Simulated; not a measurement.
# Ni12Y, PBE: a self-consistent calculation at fixed positions

Program: an electronic-structure code (development build), plane waves with its own PAW datasets. The system is an isolated atom, molecule or cluster in a periodic box.

## Input

Lengths are in Å, energies in eV and positions fractional. Keys for the starting density, mixing and convergence are left out.

```yaml
crystal:
  lattice:
    - [15.560568, 0.0, 0.0]
    - [0.0, 15.560568, 0.0]
    - [0.0, 0.0, 15.560568]
  atoms:
    - { symbol: Ni, position: [0.66606516, 0.445039845, 0.445039845] }
    - { symbol: Ni, position: [0.554960155, 0.33393484, 0.445039845] }
    - { symbol: Ni, position: [0.554960155, 0.445039845, 0.33393484] }
    - { symbol: Ni, position: [0.445039845, 0.66606516, 0.445039845] }
    - { symbol: Ni, position: [0.445039845, 0.554960155, 0.33393484] }
    - { symbol: Ni, position: [0.33393484, 0.554960155, 0.445039845] }
    - { symbol: Ni, position: [0.445039845, 0.445039845, 0.66606516] }
    - { symbol: Ni, position: [0.445039845, 0.33393484, 0.554960155] }
    - { symbol: Ni, position: [0.33393484, 0.445039845, 0.554960155] }
    - { symbol: Ni, position: [0.66606516, 0.554960155, 0.554960155] }
    - { symbol: Ni, position: [0.554960155, 0.554960155, 0.66606516] }
    - { symbol: Ni, position: [0.554960155, 0.66606516, 0.554960155] }
    - { symbol: "Y", position: [0.5, 0.5, 0.5] }
kpoints:
  mp_grid: { grid: [1, 1, 1], shift: [0.0, 0.0, 0.0] }
magnetization:
  spin_polarized: false
scf:
  occupations: { method: fermi_dirac }
  lower_state_search: "off"
hamiltonian:
  pseudopotentials: { kind: paw }
  xc: pbe
total_charge: -1
basis:
  ecutwfc: 420
```

## Result

- Free energy: -73903.7229 eV per cell, -5684.9018 eV per atom (its zero depends on the PAW datasets)
- Energy extrapolated to zero smearing: -73902.7585 eV per cell
- Valence electrons: 228
- k-points at the start of the run: 1
- Spin: not polarised

Electrons near each atom are the smooth valence density's integral over a sphere (radii in Å: Ni 1.38, Y 1.40). The spheres may overlap, only waves up to 11 Å⁻¹ are summed, and the values aren't ionic charges.

| Atom | Electrons |
|---|---|
| Ni 1 | 17.30 |
| Ni 2 | 17.30 |
| Ni 3 | 17.30 |
| Ni 4 | 17.30 |
| Ni 5 | 17.30 |
| Ni 6 | 17.30 |
| Ni 7 | 17.30 |
| Ni 8 | 17.30 |
| Ni 9 | 17.30 |
| Ni 10 | 17.30 |
| Ni 11 | 17.30 |
| Ni 12 | 17.30 |
| Y 13 | 8.91 |

Long-wave Fourier components of the smooth valence density, as its integral over the cell times exp(-iG·r), in electrons:

| h k l | d, Å | Re | Im |
|---|---|---|---|
| 0 0 1 | 15.561 | -181 | 0.00 |
| 0 1 0 | 15.561 | -181 | 0.00 |
| 1 0 0 | 15.561 | -181 | 0.00 |
| 0 1 1 | 11.003 | 139 | 0.00 |
| 0 1 -1 | 11.003 | 139 | 0.00 |
| 1 0 1 | 11.003 | 139 | 0.00 |
| 1 0 -1 | 11.003 | 139 | 0.00 |
| 1 1 0 | 11.003 | 139 | 0.00 |
| 1 -1 0 | 11.003 | 139 | 0.00 |
| 1 1 1 | 8.984 | -103 | -20.6 |
| 1 1 -1 | 8.984 | -103 | 20.6 |
| 1 -1 1 | 8.984 | -103 | 20.6 |
| 1 -1 -1 | 8.984 | -103 | -20.6 |
| 0 0 2 | 7.780 | 81.5 | 0.00 |

This state isn't known to be the ground state.
